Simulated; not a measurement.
# Cr2F4, a composed functional: a self-consistent calculation at fixed positions

Program: an electronic-structure code (development build), plane waves with its own PAW datasets. The cell is strained, with displaced atoms. It was generated, and needn't be a real material.

## Input

Lengths are in Å, energies in eV and positions fractional. Keys for the starting density, mixing and convergence are left out.

```yaml
crystal:
  lattice:
    - [4.732803, -0.029785, -0.059534]
    - [-0.029697, 4.682498, 0.065094]
    - [-0.440661, 0.050545, 3.468474]
  atoms:
    - { symbol: Cr, position: [0.001315, 0.011494, 0.00935], spin: 3.0 }
    - { symbol: Cr, position: [0.502943, 0.494533, 0.501517], spin: 3.0 }
    - { symbol: F, position: [0.297489, 0.305444, 0.069591] }
    - { symbol: F, position: [0.220025, 0.796213, 0.437317] }
    - { symbol: F, position: [0.681093, 0.716888, 0.93918] }
    - { symbol: F, position: [0.817998, 0.203045, 0.527833] }
kpoints:
  mp_grid: { grid: [2, 2, 3], shift: [0, 0, 0] }
magnetization:
  spin_polarized: true
scf:
  occupations: { method: cold, width: 0.0224 }
  lower_state_search: full
hamiltonian:
  pseudopotentials: { kind: paw }
  xc:
    exchange: hjs_pbesol
    correlation: pbesol
    exx: { coeff: 0.305, omega: 0.155 }
basis:
  ecutwfc: 420
```

## Result

The hybrid ran on the mesh above. Its free energy and density were then corrected to a 4×4×5 mesh, by adding the change that a PBEsol run showed between the two meshes.

- Free energy: -9934.2638 eV per cell, -1655.7106 eV per atom (its zero depends on the PAW datasets)
- Valence electrons: 56
- k-points at the start of the run: 8
- Spin: collinear
- Total spin moment of the cell: about 0.0 μB

Electrons near each atom are the smooth valence density's integral over a sphere (radii in Å: Cr 1.40, F 0.96). The spheres may overlap, only waves up to 11 Å⁻¹ are summed, and the values aren't ionic charges. The spin moments are the program's own, from other spheres that don't overlap.

| Atom | Electrons | Spin moment, μB |
|---|---|---|
| Cr 1 | 13.42 | -3.08 |
| Cr 2 | 13.52 | 3.04 |
| F 3 | 6.82 | 0.02 |
| F 4 | 6.80 | -0.01 |
| F 5 | 6.79 | 0.02 |
| F 6 | 6.79 | -0.02 |

Long-wave Fourier components of the smooth valence density, as its integral over the cell times exp(-iG·r), in electrons:

| h k l | d, Å | Re | Im |
|---|---|---|---|
| 1 0 0 | 4.687 | -0.73 | -0.67 |
| 0 1 0 | 4.681 | 0.17 | -0.93 |
| 0 0 1 | 3.462 | -0.46 | -2.04 |
| 1 -1 0 | 3.327 | 21.7 | 2.85 |
| 1 1 0 | 3.298 | 21.9 | -1.97 |
| 1 0 -1 | 2.989 | 18.9 | 0.49 |
| 0 1 1 | 2.821 | 11.1 | -0.28 |
| 0 1 -1 | 2.747 | 13.4 | 0.82 |
| 1 0 1 | 2.617 | 4.37 | -1.04 |
| 1 -1 -1 | 2.554 | 18.5 | 0.75 |
| 1 1 -1 | 2.486 | -18.6 | 1.49 |
| 2 0 0 | 2.344 | 1.48 | 0.45 |
| 0 2 0 | 2.340 | 0.05 | 0.48 |
| 1 1 1 | 2.300 | -13.4 | -0.92 |

This state isn't known to be the ground state.
